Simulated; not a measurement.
# Ni4C4O12, PBE +U: a self-consistent calculation at fixed positions

Program: an electronic-structure code (development build), plane waves with its own PAW datasets. The cell is a known structure type with other elements put in, at an estimated volume. It was generated, and needn't be a real material.

## Input

Lengths are in Å, energies in eV and positions fractional. Keys for the starting density, mixing and convergence are left out.

```yaml
crystal:
  lattice:
    - [2.32511475, 4.02721124, 0.0]
    - [-2.32511475, 4.02721124, 0.0]
    - [-4.65022951, 2.68480149, 10.1504064]
  atoms:
    - { symbol: Ni, position: [0.0, 0.0, 0.0] }
    - { symbol: Ni, position: [0.0, 0.0, 0.5] }
    - { symbol: Ni, position: [0.5, 0.0, 0.25] }
    - { symbol: Ni, position: [0.5, 0.0, 0.75] }
    - { symbol: C, position: [0.25, 0.5, 0.375] }
    - { symbol: C, position: [0.25, 0.5, 0.875] }
    - { symbol: C, position: [0.75, 0.5, 0.125] }
    - { symbol: C, position: [0.75, 0.5, 0.625] }
    - { symbol: O, position: [0.5241, 0.2259, 0.375] }
    - { symbol: O, position: [0.5241, 0.2259, 0.875] }
    - { symbol: O, position: [0.25, 0.7741, 0.375] }
    - { symbol: O, position: [0.25, 0.7741, 0.875] }
    - { symbol: O, position: [0.9759, 0.5, 0.375] }
    - { symbol: O, position: [0.9759, 0.5, 0.875] }
    - { symbol: O, position: [0.4759, 0.7741, 0.125] }
    - { symbol: O, position: [0.4759, 0.7741, 0.625] }
    - { symbol: O, position: [0.75, 0.2259, 0.125] }
    - { symbol: O, position: [0.75, 0.2259, 0.625] }
    - { symbol: O, position: [0.0241, 0.5, 0.125] }
    - { symbol: O, position: [0.0241, 0.5, 0.625] }
kpoints:
  mp_grid: { grid: [5, 5, 2], shift: [0.0, 0.5, 0.0] }
magnetization:
  spin_polarized: true
scf:
  occupations: { method: methfessel_paxton, width: 0.0266 }
hamiltonian:
  pseudopotentials: { kind: paw }
  xc: pbe
  hubbard:
    projectors: all-electron-ortho-atomic
    sites: [{ species: Ni, l: d, u_eff: 2.03 }]
basis:
  ecutwfc: 420
```

## Result

- Free energy: -31162.7120 eV per cell, -1558.1356 eV per atom (its zero depends on the PAW datasets)
- Energy extrapolated to zero smearing: -31162.7120 eV per cell
- Valence electrons: 160
- k-points at the start of the run: 26 (the crystal's symmetry wasn't imposed)
- Spin: collinear
- Total spin moment of the cell: about 0.0 μB

Electrons near each atom are the smooth valence density's integral over a sphere (radii in Å: Ni 1.38, C 1.06, O 0.95). The spheres may overlap, only waves up to 11 Å⁻¹ are summed, and the values aren't ionic charges. The spin moments are the program's own, from other spheres that don't overlap.

| Atom | Electrons | Spin moment, μB |
|---|---|---|
| Ni 1 | 17.30 | -1.64 |
| Ni 2 | 17.30 | -1.64 |
| Ni 3 | 17.30 | 1.64 |
| Ni 4 | 17.30 | 1.64 |
| C 5 | 6.09 | 0.00 |
| C 6 | 6.09 | 0.00 |
| C 7 | 6.09 | 0.00 |
| C 8 | 6.09 | 0.00 |
| O 9 | 5.99 | 0.00 |
| O 10 | 5.99 | 0.00 |
| O 11 | 5.99 | 0.00 |
| O 12 | 5.99 | 0.00 |
| O 13 | 5.99 | 0.00 |
| O 14 | 5.99 | 0.00 |
| O 15 | 5.99 | 0.00 |
| O 16 | 5.99 | 0.00 |
| O 17 | 5.99 | 0.00 |
| O 18 | 5.99 | 0.00 |
| O 19 | 5.99 | 0.00 |
| O 20 | 5.99 | 0.00 |

Long-wave Fourier components of the smooth valence density, as its integral over the cell times exp(-iG·r), in electrons:

| h k l | d, Å | Re | Im |
|---|---|---|---|
| 1 0 -2 | 3.560 | 34.5 | 0.00 |
| 0 1 0 | 3.560 | 34.5 | 0.00 |
| 1 1 2 | 3.560 | 34.5 | 0.00 |
| 0 1 4 | 2.766 | 70.6 | 0.00 |
| 1 0 2 | 2.766 | 70.6 | 0.00 |
| 1 1 -2 | 2.766 | 70.6 | 0.00 |
| 0 0 4 | 2.538 | -4.59 | 0.00 |
| 1 -1 -2 | 2.325 | 34.2 | 0.00 |
| 1 2 2 | 2.325 | 34.2 | 0.00 |
| 2 1 0 | 2.325 | 34.2 | 0.00 |
| 1 -1 -4 | 2.114 | 29.6 | 0.00 |
| 1 -1 0 | 2.114 | -29.6 | 0.00 |
| 2 1 -2 | 2.114 | -29.6 | 0.00 |
| 1 2 0 | 2.114 | 29.6 | 0.00 |

This state isn't known to be the ground state.
